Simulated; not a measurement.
# ClBa, PBE: a self-consistent calculation at fixed positions

Program: an electronic-structure code (development build), plane waves with its own PAW datasets. The system is an isolated atom, molecule or cluster in a periodic box.

## Input

Lengths are in Å, energies in eV and positions fractional. Keys for the starting density, mixing and convergence are left out.

```yaml
crystal:
  lattice:
    - [9.938047, 0.0, 0.0]
    - [0.0, 8.422768, 0.0]
    - [0.0, 0.0, 8.363885]
  atoms:
    - { symbol: Cl, position: [0.904037, 0.008854, 0.359139] }
    - { symbol: Ba, position: [0.791386, 0.294929, 0.624479] }
kpoints:
  mp_grid: { grid: [1, 1, 1], shift: [0.0, 0.0, 0.0] }
magnetization:
  spin_polarized: false
scf:
  occupations: { method: fermi_dirac }
  lower_state_search: "off"
hamiltonian:
  pseudopotentials: { kind: paw }
  xc: pbe
basis:
  ecutwfc: 420
```

## Result

- Free energy: -7029.7431 eV per cell, -3514.8715 eV per atom (its zero depends on the PAW datasets)
- Energy extrapolated to zero smearing: -7029.6733 eV per cell
- Valence electrons: 17
- k-points at the start of the run: 1
- Spin: not polarised

Electrons near each atom are the smooth valence density's integral over a sphere (radii in Å: Cl 1.28, Ba 1.40). The spheres may overlap, only waves up to 11 Å⁻¹ are summed, and the values aren't ionic charges.

| Atom | Electrons |
|---|---|
| Cl 1 | 6.11 |
| Ba 2 | 7.21 |

Long-wave Fourier components of the smooth valence density, as its integral over the cell times exp(-iG·r), in electrons:

| h k l | d, Å | Re | Im |
|---|---|---|---|
| 1 0 0 | 9.938 | 7.91 | 12.0 |
| 0 1 0 | 8.423 | 4.67 | -8.03 |
| 0 0 1 | 8.364 | -9.98 | 0.27 |
| 1 1 0 | 6.426 | 11.6 | -0.35 |
| 1 -1 0 | 6.426 | -2.10 | 3.77 |
| 1 0 1 | 6.399 | -6.68 | -9.98 |
| 1 0 -1 | 6.399 | -2.59 | -4.42 |
| 0 1 1 | 5.935 | 1.76 | -1.26 |
| 0 1 -1 | 5.935 | -6.96 | 11.0 |
| 1 1 1 | 5.095 | -2.40 | 0.35 |
| 1 1 -1 | 5.095 | -11.5 | 0.40 |
| 1 -1 1 | 5.095 | 4.40 | -10.1 |
| 1 -1 -1 | 5.095 | -1.40 | 5.76 |
| 2 0 0 | 4.969 | -3.34 | 8.36 |

This state isn't known to be the ground state.
